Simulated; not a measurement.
# Cu4Si2O8, r2SCAN: a self-consistent calculation at fixed positions

Program: an electronic-structure code (development build), plane waves with its own PAW datasets. The cell is a known structure type with other elements put in, at an estimated volume. It was generated, and needn't be a real material.

## Input

Lengths are in Å, energies in eV and positions fractional. Keys for the starting density, mixing and convergence are left out.

```yaml
crystal:
  lattice:
    - [0.0, 4.19142607, 4.19142607]
    - [4.19142607, 0.0, 4.19142607]
    - [4.19142607, 4.19142607, 0.0]
  atoms:
    - { symbol: Cu, position: [0.5, 0.5, 0.5] }
    - { symbol: Cu, position: [0.0, 0.5, 0.5] }
    - { symbol: Cu, position: [0.5, 0.5, 0.0] }
    - { symbol: Cu, position: [0.5, 0.0, 0.5] }
    - { symbol: Si, position: [0.125, 0.125, 0.125] }
    - { symbol: Si, position: [0.875, 0.875, 0.875] }
    - { symbol: O, position: [0.2435, 0.2435, 0.2435] }
    - { symbol: O, position: [0.2305, 0.7565, 0.7565] }
    - { symbol: O, position: [0.2435, 0.2435, 0.7695] }
    - { symbol: O, position: [0.7565, 0.2305, 0.7565] }
    - { symbol: O, position: [0.7695, 0.2435, 0.2435] }
    - { symbol: O, position: [0.7565, 0.7565, 0.7565] }
    - { symbol: O, position: [0.2435, 0.7695, 0.2435] }
    - { symbol: O, position: [0.7565, 0.7565, 0.2305] }
kpoints:
  mp_grid: { grid: [4, 4, 4], shift: [0.0, 0.0, 0.0] }
magnetization:
  spin_polarized: false
scf:
  occupations: { method: gaussian, width: 0.1365 }
  lower_state_search: "off"
hamiltonian:
  pseudopotentials: { kind: paw }
  xc: r2scan
basis:
  ecutwfc: 500
```

## Result

- Free energy: -32350.6512 eV per cell, -2310.7608 eV per atom (its zero depends on the PAW datasets)
- Energy extrapolated to zero smearing: -32350.5522 eV per cell
- Valence electrons: 132
- k-points at the start of the run: 8
- Spin: not polarised

Electrons near each atom are the smooth valence density's integral over a sphere (radii in Å: Cu 1.40, Si 1.40, O 0.95). The spheres may overlap, only waves up to 11 Å⁻¹ are summed, and the values aren't ionic charges.

| Atom | Electrons |
|---|---|
| Cu 1 | 18.41 |
| Cu 2 | 18.41 |
| Cu 3 | 18.41 |
| Cu 4 | 18.41 |
| Si 5 | 5.62 |
| Si 6 | 5.62 |
| O 7 | 5.74 |
| O 8 | 5.74 |
| O 9 | 5.74 |
| O 10 | 5.74 |
| O 11 | 5.74 |
| O 12 | 5.74 |
| O 13 | 5.74 |
| O 14 | 5.74 |

Long-wave Fourier components of the smooth valence density, as its integral over the cell times exp(-iG·r), in electrons:

| h k l | d, Å | Re | Im |
|---|---|---|---|
| 0 0 1 | 4.840 | -27.8 | 0.00 |
| 0 1 0 | 4.840 | -27.8 | 0.00 |
| 1 0 0 | 4.840 | -27.8 | 0.00 |
| 1 1 1 | 4.840 | 27.8 | 0.00 |
| 0 1 -1 | 2.964 | 1.80 | 0.00 |
| 1 0 -1 | 2.964 | 1.80 | 0.00 |
| 1 1 2 | 2.964 | -1.80 | 0.00 |
| 1 2 1 | 2.964 | -1.80 | 0.00 |
| 1 -1 0 | 2.964 | 1.80 | 0.00 |
| 2 1 1 | 2.964 | -1.80 | 0.00 |
| 0 1 2 | 2.527 | -28.0 | 0.00 |
| 0 2 1 | 2.527 | -28.0 | 0.00 |
| 1 0 2 | 2.527 | -28.0 | 0.00 |
| 1 1 -1 | 2.527 | 28.0 | 0.00 |

This state isn't known to be the ground state.
